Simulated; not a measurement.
# C2H6, PBE: a self-consistent calculation at fixed positions

Program: an electronic-structure code (development build), plane waves with its own PAW datasets. The system is an isolated atom, molecule or cluster in a periodic box.

## Input

Lengths are in Å, energies in eV and positions fractional. Keys for the starting density, mixing and convergence are left out.

```yaml
crystal:
  lattice:
    - [13.988553, 0.0, 0.0]
    - [0.0, 14.06486, 0.0]
    - [0.0, 0.0, 13.303629]
  atoms:
    - { symbol: C, position: [0.447108522, 0.529924475, 0.493364137] }
    - { symbol: C, position: [0.532932216, 0.477024477, 0.518910337] }
    - { symbol: H, position: [0.467726067, 0.600174779, 0.527132844] }
    - { symbol: H, position: [0.424868492, 0.526516233, 0.422703148] }
    - { symbol: H, position: [0.402006261, 0.504995511, 0.544192022] }
    - { symbol: H, position: [0.529454562, 0.399825221, 0.577296852] }
    - { symbol: H, position: [0.57270202, 0.442630778, 0.438095774] }
    - { symbol: H, position: [0.597993739, 0.513894245, 0.54441457] }
kpoints:
  mp_grid: { grid: [1, 1, 1], shift: [0.0, 0.0, 0.0] }
magnetization:
  spin_polarized: false
scf:
  occupations: { method: fixed }
  lower_state_search: "off"
hamiltonian:
  pseudopotentials: { kind: paw }
  xc: pbe
basis:
  ecutwfc: 420
```

## Result

- Free energy: -596.7226 eV per cell, -74.5903 eV per atom (its zero depends on the PAW datasets)
- Valence electrons: 14
- k-points at the start of the run: 1
- Spin: not polarised

Electrons near each atom are the smooth valence density's integral over a sphere (radii in Å: C 1.06, H 0.66). The spheres may overlap, only waves up to 11 Å⁻¹ are summed, and the values aren't ionic charges.

| Atom | Electrons |
|---|---|
| C 1 | 4.93 |
| C 2 | 4.31 |
| H 3 | 0.84 |
| H 4 | 1.00 |
| H 5 | 1.02 |
| H 6 | 0.65 |
| H 7 | 0.68 |
| H 8 | 0.87 |

Long-wave Fourier components of the smooth valence density, as its integral over the cell times exp(-iG·r), in electrons:

| h k l | d, Å | Re | Im |
|---|---|---|---|
| 0 1 0 | 14.065 | -13.1 | 0.08 |
| 1 0 0 | 13.989 | -12.8 | -0.48 |
| 0 0 1 | 13.304 | -13.2 | 0.62 |
| 1 1 0 | 9.918 | 12.7 | 0.44 |
| 1 -1 0 | 9.918 | 11.2 | 0.52 |
| 0 1 1 | 9.665 | 12.6 | -0.67 |
| 0 1 -1 | 9.665 | 12.2 | 0.39 |
| 1 0 1 | 9.640 | 11.9 | -0.10 |
| 1 0 -1 | 9.640 | 12.3 | 1.07 |
| 1 1 1 | 7.952 | -12.0 | 0.10 |
| 1 1 -1 | 7.952 | -12.1 | -0.84 |
| 1 -1 1 | 7.952 | -10.2 | -0.06 |
| 1 -1 -1 | 7.952 | -11.0 | -1.10 |
| 0 2 0 | 7.032 | 10.8 | -0.18 |

This state isn't known to be the ground state.
